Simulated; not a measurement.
# Cu2W4O8, revPBE: a self-consistent calculation at fixed positions

Program: an electronic-structure code (development build), plane waves with its own PAW datasets. The cell is a known structure type with other elements put in, then strained and with its atoms displaced. It was generated, and needn't be a real material.

## Input

Lengths are in Å, energies in eV and positions fractional. Keys for the starting density, mixing and convergence are left out.

```yaml
crystal:
  lattice:
    - [0.040797, 4.523903, 4.4306]
    - [4.44422, 0.073284, 4.398113]
    - [4.509722, 4.556917, 0.007783]
  atoms:
    - { symbol: Cu, position: [0.984631, 0.038218, 0.973616] }
    - { symbol: Cu, position: [0.247914, 0.248128, 0.273612] }
    - { symbol: W, position: [0.646231, 0.626241, 0.63232] }
    - { symbol: W, position: [0.130556, 0.647642, 0.608656] }
    - { symbol: W, position: [0.63291, 0.605863, 0.137935] }
    - { symbol: W, position: [0.611558, 0.137108, 0.599443] }
    - { symbol: O, position: [0.404216, 0.383546, 0.389193] }
    - { symbol: O, position: [0.380237, 0.909791, 0.848595] }
    - { symbol: O, position: [0.386246, 0.368665, 0.852742] }
    - { symbol: O, position: [0.869106, 0.419201, 0.875036] }
    - { symbol: O, position: [0.853674, 0.387738, 0.380332] }
    - { symbol: O, position: [0.848287, 0.834475, 0.893572] }
    - { symbol: O, position: [0.38259, 0.841297, 0.388107] }
    - { symbol: O, position: [0.855738, 0.885811, 0.401598] }
kpoints:
  mp_grid: { grid: [4, 4, 4], shift: [0.5, 0.0, 0.5] }
magnetization:
  spin_polarized: false
scf:
  occupations: { method: fermi_dirac }
  lower_state_search: "off"
hamiltonian:
  pseudopotentials: { kind: paw }
  xc: revpbe
basis:
  ecutwfc: 420
```

## Result

- Free energy: -59375.9236 eV per cell, -4241.1374 eV per atom (its zero depends on the PAW datasets)
- Energy extrapolated to zero smearing: -59375.7572 eV per cell
- Valence electrons: 142
- k-points at the start of the run: 32
- Spin: not polarised

Electrons near each atom are the smooth valence density's integral over a sphere (radii in Å: Cu 1.40, W 1.40, O 0.95). The spheres may overlap, only waves up to 11 Å⁻¹ are summed, and the values aren't ionic charges.

| Atom | Electrons |
|---|---|
| Cu 1 | 18.50 |
| Cu 2 | 18.43 |
| W 3 | 12.39 |
| W 4 | 12.54 |
| W 5 | 12.80 |
| W 6 | 12.86 |
| O 7 | 5.86 |
| O 8 | 5.67 |
| O 9 | 5.62 |
| O 10 | 5.78 |
| O 11 | 5.70 |
| O 12 | 5.72 |
| O 13 | 5.74 |
| O 14 | 5.75 |

Long-wave Fourier components of the smooth valence density, as its integral over the cell times exp(-iG·r), in electrons:

| h k l | d, Å | Re | Im |
|---|---|---|---|
| 1 1 1 | 5.192 | 0.92 | -4.79 |
| 0 0 1 | 5.180 | -5.31 | 1.00 |
| 1 0 0 | 5.130 | -0.52 | 3.19 |
| 0 1 0 | 5.080 | -0.91 | -4.40 |
| 1 0 1 | 4.503 | 3.83 | 6.67 |
| 0 1 1 | 4.456 | -2.23 | 1.27 |
| 1 1 0 | 4.410 | -1.67 | -3.06 |
| 1 1 2 | 3.205 | 29.5 | 4.49 |
| 2 1 1 | 3.165 | 30.9 | 4.29 |
| 1 0 -1 | 3.143 | 29.7 | 1.89 |
| 0 1 -1 | 3.136 | 28.2 | -5.00 |
| 1 -1 0 | 3.130 | 29.2 | -2.06 |
| 1 2 1 | 3.126 | 30.6 | -6.40 |
| 2 1 2 | 2.731 | 16.3 | -25.4 |

This state isn't known to be the ground state.
